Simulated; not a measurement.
# Cr6Pt2, PBE: a self-consistent calculation at fixed positions

Program: an electronic-structure code (development build), plane waves with its own PAW datasets. The cell is a known structure type with other elements put in, at an estimated volume. It was generated, and needn't be a real material.

## Input

Lengths are in Å, energies in eV and positions fractional. Keys for the starting density, mixing and convergence are left out.

```yaml
crystal:
  lattice:
    - [4.53037, 0.0, 0.0]
    - [0.0, 4.53037, 0.0]
    - [0.0, 0.0, 4.53037]
  atoms:
    - { symbol: Cr, position: [0.25, 0.0, 0.5] }
    - { symbol: Cr, position: [0.5, 0.75, 0.0] }
    - { symbol: Cr, position: [0.75, 0.0, 0.5] }
    - { symbol: Cr, position: [0.5, 0.25, 0.0] }
    - { symbol: Cr, position: [0.0, 0.5, 0.75] }
    - { symbol: Cr, position: [0.0, 0.5, 0.25] }
    - { symbol: Pt, position: [0.0, 0.0, 0.0] }
    - { symbol: Pt, position: [0.5, 0.5, 0.5] }
kpoints:
  mp_grid: { grid: [4, 4, 4], shift: [0.5, 0.5, 0.5] }
magnetization:
  spin_polarized: false
scf:
  occupations: { method: fermi_dirac, width: 0.0812 }
  lower_state_search: "off"
hamiltonian:
  pseudopotentials: { kind: paw }
  xc: pbe
basis:
  ecutwfc: 420
```

## Result

- Free energy: -45312.2079 eV per cell, -5664.0260 eV per atom (its zero depends on the PAW datasets)
- Energy extrapolated to zero smearing: -45312.1253 eV per cell
- Valence electrons: 120
- k-points at the start of the run: 4
- Spin: not polarised

Electrons near each atom are the smooth valence density's integral over a sphere (radii in Å: Cr 1.40, Pt 1.40). The spheres may overlap, only waves up to 11 Å⁻¹ are summed, and the values aren't ionic charges.

| Atom | Electrons |
|---|---|
| Cr 1 | 14.18 |
| Cr 2 | 14.18 |
| Cr 3 | 14.18 |
| Cr 4 | 14.18 |
| Cr 5 | 14.18 |
| Cr 6 | 14.18 |
| Pt 7 | 17.66 |
| Pt 8 | 17.66 |

Long-wave Fourier components of the smooth valence density, as its integral over the cell times exp(-iG·r), in electrons:

| h k l | d, Å | Re | Im |
|---|---|---|---|
| 0 1 1 | 3.204 | 3.24 | 0.00 |
| 0 1 -1 | 3.204 | 3.24 | 0.00 |
| 1 0 1 | 3.204 | 3.24 | 0.00 |
| 1 0 -1 | 3.204 | 3.24 | 0.00 |
| 1 1 0 | 3.204 | 3.24 | 0.00 |
| 1 -1 0 | 3.204 | 3.24 | 0.00 |
| 0 0 2 | 2.265 | 30.5 | 0.00 |
| 0 2 0 | 2.265 | 30.5 | 0.00 |
| 2 0 0 | 2.265 | 30.5 | 0.00 |
| 0 1 2 | 2.026 | 26.6 | 0.00 |
| 0 1 -2 | 2.026 | 26.6 | 0.00 |
| 0 2 1 | 2.026 | -26.6 | 0.00 |
| 0 2 -1 | 2.026 | -26.6 | 0.00 |
| 1 0 2 | 2.026 | -26.6 | 0.00 |

This state isn't known to be the ground state.
